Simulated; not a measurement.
# Co2C2O6, PBE: a self-consistent calculation at fixed positions

Program: an electronic-structure code (development build), plane waves with its own PAW datasets. The cell is strained, with displaced atoms. It was generated, and needn't be a real material.

## Input

Lengths are in Å, energies in eV and positions fractional. Keys for the starting density, mixing and convergence are left out.

```yaml
crystal:
  lattice:
    - [4.7966, 0.010538, -0.024235]
    - [-2.389174, 4.155782, 0.020414]
    - [-0.032013, -2.763781, 5.083684]
  atoms:
    - { symbol: Co, position: [0.990119, 0.992548, 0.982976], spin: 3.0 }
    - { symbol: Co, position: [0.510126, 0.017892, 0.519376], spin: -3.0 }
    - { symbol: C, position: [0.241378, 0.489149, 0.749142] }
    - { symbol: C, position: [0.765307, 0.48055, 0.24521] }
    - { symbol: O, position: [0.538646, 0.51378, 0.748077] }
    - { symbol: O, position: [0.23273, 0.758255, 0.732472] }
    - { symbol: O, position: [0.000441, 0.208565, 0.75678] }
    - { symbol: O, position: [0.481267, 0.509319, 0.258547] }
    - { symbol: O, position: [0.74165, 0.220152, 0.261845] }
    - { symbol: O, position: [0.033707, 0.78079, 0.25991] }
kpoints:
  mp_grid: { grid: [5, 5, 4], shift: [0.5, 0.0, 0.5] }
magnetization:
  spin_polarized: true
scf:
  occupations: { method: fermi_dirac }
hamiltonian:
  pseudopotentials: { kind: paw }
  xc: pbe
basis:
  ecutwfc: 420
```

## Result

- Free energy: -14153.6912 eV per cell, -1415.3691 eV per atom (its zero depends on the PAW datasets)
- Energy extrapolated to zero smearing: -14153.6536 eV per cell
- Valence electrons: 78
- k-points at the start of the run: 50
- Spin: collinear
- Total spin moment of the cell: about 0.0 μB

Electrons near each atom are the smooth valence density's integral over a sphere (radii in Å: Co 1.39, C 1.06, O 0.95). The spheres may overlap, only waves up to 11 Å⁻¹ are summed, and the values aren't ionic charges. The spin moments are the program's own, from other spheres that don't overlap.

| Atom | Electrons | Spin moment, μB |
|---|---|---|
| Co 1 | 16.25 | 2.41 |
| Co 2 | 16.14 | -2.48 |
| C 3 | 5.41 | 0.00 |
| C 4 | 5.48 | 0.00 |
| O 5 | 5.85 | 0.01 |
| O 6 | 5.85 | 0.00 |
| O 7 | 5.96 | 0.01 |
| O 8 | 5.74 | 0.00 |
| O 9 | 6.00 | 0.00 |
| O 10 | 5.85 | -0.01 |

Long-wave Fourier components of the smooth valence density, as the integral over the cell of the density times exp(-iG·r), in electrons:

| h k l | d, Å | Re | Im |
|---|---|---|---|
| 0 0 1 | 5.089 | -1.37 | 3.31 |
| 1 -1 0 | 4.014 | 0.77 | -0.62 |
| 0 1 -1 | 4.010 | 0.56 | -1.38 |
| 1 0 0 | 4.010 | 0.69 | 1.28 |
| 1 0 -1 | 3.666 | 15.4 | -0.41 |
| 0 1 0 | 3.660 | 15.7 | -0.42 |
| 1 -1 1 | 3.628 | 16.2 | 3.03 |
| 1 -1 -1 | 2.824 | 33.8 | -0.33 |
| 0 1 -2 | 2.807 | 31.6 | -0.79 |
| 1 0 1 | 2.804 | 33.5 | 0.87 |
| 0 0 2 | 2.545 | -4.41 | 0.43 |
| 1 0 -2 | 2.470 | 0.71 | -3.84 |
| 0 1 1 | 2.466 | 0.01 | 3.50 |
| 1 -1 2 | 2.446 | -0.94 | 5.46 |

This state isn't known to be the ground state.
